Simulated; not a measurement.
# Cd2Ti2O6, PBE: a self-consistent calculation at fixed positions

Program: an electronic-structure code (development build), plane waves with its own PAW datasets. The cell is strained, with displaced atoms. It was generated, and needn't be a real material.

## Input

Lengths are in Å, energies in eV and positions fractional. Keys for the starting density, mixing and convergence are left out.

```yaml
crystal:
  lattice:
    - [2.295331, -1.687311, -4.276807]
    - [0.004596, 2.877433, -4.287976]
    - [3.418681, 1.727654, 4.297935]
  atoms:
    - { symbol: Cd, position: [0.358015, 0.346963, 0.031321] }
    - { symbol: Cd, position: [0.676233, 0.672412, 0.987618] }
    - { symbol: Ti, position: [0.165045, 0.157438, 0.467982] }
    - { symbol: Ti, position: [0.867464, 0.85157, 0.536295] }
    - { symbol: O, position: [0.553464, 0.965405, 0.768491] }
    - { symbol: O, position: [0.241489, 0.543516, 0.754851] }
    - { symbol: O, position: [0.96231, 0.258812, 0.766699] }
    - { symbol: O, position: [0.479682, 0.027346, 0.234779] }
    - { symbol: O, position: [0.761254, 0.457706, 0.254635] }
    - { symbol: O, position: [0.036435, 0.732082, 0.226059] }
kpoints:
  mp_grid: { grid: [4, 4, 4], shift: [0.5, 0.0, 0.0] }
magnetization:
  spin_polarized: false
scf:
  occupations: { method: fermi_dirac }
  lower_state_search: "off"
hamiltonian:
  pseudopotentials: { kind: paw }
  xc: pbe
basis:
  ecutwfc: 420
```

## Result

- Free energy: -24911.7216 eV per cell, -2491.1722 eV per atom (its zero depends on the PAW datasets)
- Energy extrapolated to zero smearing: -24911.7169 eV per cell
- Valence electrons: 100
- k-points at the start of the run: 32
- Spin: not polarised

Electrons near each atom are the smooth valence density's integral over a sphere (radii in Å: Cd 1.40, Ti 1.40, O 0.95). The spheres may overlap, only waves up to 11 Å⁻¹ are summed, and the values aren't ionic charges.

| Atom | Electrons |
|---|---|
| Cd 1 | 19.68 |
| Cd 2 | 20.04 |
| Ti 3 | 11.09 |
| Ti 4 | 11.22 |
| O 5 | 5.74 |
| O 6 | 5.74 |
| O 7 | 5.72 |
| O 8 | 5.79 |
| O 9 | 5.73 |
| O 10 | 5.84 |

Long-wave Fourier components of the smooth valence density, as its integral over the cell times exp(-iG·r), in electrons:

| h k l | d, Å | Re | Im |
|---|---|---|---|
| 0 0 1 | 4.910 | 17.3 | -1.70 |
| 1 1 -1 | 4.286 | -9.24 | 1.01 |
| 0 1 0 | 4.258 | -7.27 | 0.95 |
| 1 0 0 | 4.231 | -6.08 | 1.91 |
| 1 1 0 | 3.816 | -25.0 | 3.79 |
| 0 1 -1 | 3.805 | -23.1 | 0.18 |
| 1 0 -1 | 3.802 | -24.9 | 0.80 |
| 1 1 -2 | 2.850 | -23.2 | 1.26 |
| 0 1 1 | 2.838 | -20.9 | 2.90 |
| 1 0 1 | 2.823 | -21.8 | 3.90 |
| 1 2 -1 | 2.582 | 25.4 | -5.98 |
| 2 1 -1 | 2.569 | 26.3 | -7.74 |
| 1 -1 0 | 2.554 | 24.1 | -1.06 |
| 1 0 -2 | 2.459 | -3.82 | -0.66 |

This state isn't known to be the ground state.
